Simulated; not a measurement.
# CdCl2, a composed functional: a self-consistent calculation at fixed positions

Program: an electronic-structure code (development build), plane waves with its own PAW datasets. The cell is strained, with displaced atoms. It was generated, and needn't be a real material.

## Input

Lengths are in Å, energies in eV and positions fractional. Keys for the starting density, mixing and convergence are left out.

```yaml
crystal:
  lattice:
    - [1.199056, -3.658619, -0.033329]
    - [-0.036497, 1.981096, -3.23895]
    - [6.109829, -0.051518, 0.037525]
  atoms:
    - { symbol: Cd, position: [0.043249, 0.100048, 0.954788] }
    - { symbol: Cl, position: [0.512511, 0.768549, 0.732764] }
    - { symbol: Cl, position: [0.492892, 0.213167, 0.243326] }
kpoints:
  mp_grid: { grid: [4, 4, 2], shift: [0, 0, 0] }
magnetization:
  spin_polarized: false
scf:
  occupations: { method: fermi_dirac }
hamiltonian:
  pseudopotentials: { kind: paw }
  xc: { preset: r2scan0, exx: 0.272 }
basis:
  ecutwfc: 500
```

## Result

The hybrid ran on the mesh above. Its free energy and density were then corrected to a 6×6×3 mesh, by adding the change that an r2SCAN run showed between the two meshes.

- Free energy: -10438.4294 eV per cell, -3479.4765 eV per atom (its zero depends on the PAW datasets)
- Valence electrons: 34
- k-points at the start of the run: 20
- Spin: not polarised

Electrons near each atom are the smooth valence density's integral over a sphere (radii in Å: Cd 1.40, Cl 1.28). The spheres may overlap, only waves up to 11 Å⁻¹ are summed, and the values aren't ionic charges.

| Atom | Electrons |
|---|---|
| Cd 1 | 18.64 |
| Cl 2 | 6.30 |
| Cl 3 | 6.23 |

Long-wave Fourier components of the smooth valence density, as its integral over the cell times exp(-iG·r), in electrons:

| h k l | d, Å | Re | Im |
|---|---|---|---|
| 0 0 1 | 5.709 | 16.4 | 4.78 |
| 1 0 1 | 3.284 | 13.9 | 0.17 |
| 0 1 0 | 3.261 | 12.7 | -8.22 |
| 1 -1 0 | 3.233 | 12.3 | 4.97 |
| 1 0 0 | 3.134 | 5.81 | -3.59 |
| 1 -1 1 | 3.094 | 3.68 | 8.23 |
| 0 1 1 | 3.060 | 5.73 | -5.58 |
| 0 0 2 | 2.854 | 4.55 | 6.07 |
| 0 1 -1 | 2.647 | 13.2 | -9.88 |
| 1 0 2 | 2.626 | 17.3 | 4.34 |
| 1 -1 -1 | 2.598 | 17.5 | 0.05 |
| 1 0 -1 | 2.409 | 9.97 | -6.04 |
| 1 -1 2 | 2.393 | 7.50 | 9.09 |
| 0 1 2 | 2.351 | 10.5 | -0.82 |

This state isn't known to be the ground state.
